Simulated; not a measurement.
# Fe4Sn2Ti, r2SCAN: a self-consistent calculation at fixed positions

Program: an electronic-structure code (development build), plane waves with its own PAW datasets. The cell is a crystal's, with a point defect. It was generated, and needn't be a real material.

## Input

Lengths are in Å, energies in eV and positions fractional. Keys for the starting density, mixing and convergence are left out.

```yaml
crystal:
  lattice:
    - [-3.083314, 6.12347, 3.048403]
    - [3.051835, -0.013642, 3.044206]
    - [3.032181, 3.033162, 0.006013]
  atoms:
    - { symbol: Fe, position: [0.134412, 0.381035, 0.23052] }
    - { symbol: Fe, position: [0.653235, 0.814633, 0.27948] }
    - { symbol: Fe, position: [0.342855, 0.127936, 0.753185] }
    - { symbol: Fe, position: [0.859299, 0.593967, 0.820146] }
    - { symbol: Sn, position: [0.048453, 0.052834, 0.973685] }
    - { symbol: Sn, position: [0.518172, 0.555296, 0.974763] }
    - { symbol: Ti, position: [0.251363, 0.746623, 0.466822] }
kpoints:
  mp_grid: { grid: [3, 5, 5], shift: [0.0, 0.5, 0.5] }
magnetization:
  spin_polarized: false
scf:
  occupations: { method: gaussian, width: 0.0501 }
  lower_state_search: "off"
hamiltonian:
  pseudopotentials: { kind: paw }
  xc: r2scan
basis:
  ecutwfc: 500
```

## Result

- Free energy: -32517.9204 eV per cell, -4645.4172 eV per atom (its zero depends on the PAW datasets)
- Energy extrapolated to zero smearing: -32517.9147 eV per cell
- Valence electrons: 104
- k-points at the start of the run: 38
- Spin: not polarised

Electrons near each atom are the smooth valence density's integral over a sphere (radii in Å: Fe 1.40, Sn 1.40, Ti 1.40). The spheres may overlap, only waves up to 11 Å⁻¹ are summed, and the values aren't ionic charges.

| Atom | Electrons |
|---|---|
| Fe 1 | 15.93 |
| Fe 2 | 15.52 |
| Fe 3 | 16.26 |
| Fe 4 | 15.50 |
| Sn 5 | 12.98 |
| Sn 6 | 12.59 |
| Ti 7 | 11.15 |

Long-wave Fourier components of the smooth valence density, as its integral over the cell times exp(-iG·r), in electrons:

| h k l | d, Å | Re | Im |
|---|---|---|---|
| 1 0 0 | 7.069 | 2.06 | -12.9 |
| 0 1 0 | 3.673 | -6.18 | 9.40 |
| 0 1 1 | 3.668 | 1.25 | -4.66 |
| 1 0 1 | 3.664 | 6.46 | 6.32 |
| 2 0 0 | 3.534 | -4.87 | -7.70 |
| 1 -1 0 | 3.531 | 18.5 | 1.12 |
| 1 1 1 | 3.510 | 8.71 | -8.49 |
| 0 0 1 | 3.501 | 15.0 | 0.45 |
| 2 0 1 | 3.051 | -20.5 | 1.54 |
| 1 -1 -1 | 3.050 | -20.7 | -3.12 |
| 1 1 0 | 3.042 | -23.8 | -15.2 |
| 2 -1 0 | 2.814 | -5.15 | 6.45 |
| 2 1 1 | 2.795 | -6.59 | 1.72 |
| 1 0 -1 | 2.787 | 3.68 | 6.74 |

This state isn't known to be the ground state.
